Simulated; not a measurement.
# Ba3MgNb2O9, a composed functional: a self-consistent calculation at fixed positions

Program: an electronic-structure code (development build), plane waves with its own PAW datasets. The cell matches entry 4000398 of the Crystallography Open Database, at 1.015 times its volume per atom.

## Input

Lengths are in Å, energies in eV and positions fractional. Keys for the starting density, mixing and convergence are left out.

```yaml
crystal:
  lattice:
    - [5.80342, 0.0, 0.0]
    - [-2.90171, 5.025912, 0.0]
    - [0.0, 0.0, 7.121957]
  atoms:
    - { symbol: Ba, position: [0.33333, 0.66667, 0.66814] }
    - { symbol: Ba, position: [0.66667, 0.33333, 0.33186] }
    - { symbol: Ba, position: [0.0, 0.0, 0.0] }
    - { symbol: Mg, position: [0.0, 0.0, 0.5] }
    - { symbol: Nb, position: [0.33333, 0.66667, 0.17921] }
    - { symbol: Nb, position: [0.66667, 0.33333, 0.82079] }
    - { symbol: O, position: [0.5, 0.0, 0.0] }
    - { symbol: O, position: [0.0, 0.5, 0.0] }
    - { symbol: O, position: [0.5, 0.5, 0.0] }
    - { symbol: O, position: [0.17061, 0.34122, 0.3257] }
    - { symbol: O, position: [0.65878, 0.82939, 0.3257] }
    - { symbol: O, position: [0.17061, 0.82939, 0.3257] }
    - { symbol: O, position: [0.34122, 0.17061, 0.6743] }
    - { symbol: O, position: [0.82939, 0.65878, 0.6743] }
    - { symbol: O, position: [0.82939, 0.17061, 0.6743] }
kpoints:
  mp_grid: { grid: [4, 4, 3], shift: [0.0, 0.0, 0.5] }
magnetization:
  spin_polarized: false
scf:
  occupations: { method: gaussian, width: 0.0257 }
  lower_state_search: "off"
hamiltonian:
  pseudopotentials: { kind: paw }
  xc: { exchange: { rpbe: 0.89, slater: 0.11 }, correlation: vwn5 }
basis:
  ecutwfc: 420
```

## Result

- Free energy: -34295.4438 eV per cell, -2286.3629 eV per atom (its zero depends on the PAW datasets)
- Energy extrapolated to zero smearing: -34295.4438 eV per cell
- Valence electrons: 120
- k-points at the start of the run: 9
- Spin: not polarised

Electrons near each atom are the smooth valence density's integral over a sphere (radii in Å: Ba 1.40, Mg 1.40, Nb 1.40, O 0.95). The spheres may overlap, only waves up to 11 Å⁻¹ are summed, and the values aren't ionic charges.

| Atom | Electrons |
|---|---|
| Ba 1 | 7.42 |
| Ba 2 | 7.42 |
| Ba 3 | 7.42 |
| Mg 4 | 9.47 |
| Nb 5 | 11.95 |
| Nb 6 | 11.95 |
| O 7 | 5.76 |
| O 8 | 5.76 |
| O 9 | 5.76 |
| O 10 | 5.77 |
| O 11 | 5.77 |
| O 12 | 5.77 |
| O 13 | 5.77 |
| O 14 | 5.77 |
| O 15 | 5.77 |

Long-wave Fourier components of the smooth valence density, as its integral over the cell times exp(-iG·r), in electrons:

| h k l | d, Å | Re | Im |
|---|---|---|---|
| 0 0 1 | 7.122 | 2.07 | 0.00 |
| 0 1 0 | 5.026 | -2.22 | 0.00 |
| 1 0 0 | 5.026 | -2.22 | 0.00 |
| 1 -1 0 | 5.026 | -2.22 | 0.00 |
| 0 1 1 | 4.106 | 3.11 | 0.00 |
| 0 1 -1 | 4.106 | -24.9 | 0.00 |
| 1 0 1 | 4.106 | -24.9 | 0.00 |
| 1 0 -1 | 4.106 | 3.11 | 0.00 |
| 1 -1 1 | 4.106 | 3.11 | 0.00 |
| 1 -1 -1 | 4.106 | -24.9 | 0.00 |
| 0 0 2 | 3.561 | -4.86 | 0.00 |
| 0 1 2 | 2.906 | 16.1 | 0.00 |
| 0 1 -2 | 2.906 | 2.64 | 0.00 |
| 1 0 2 | 2.906 | 2.64 | 0.00 |

This state isn't known to be the ground state.
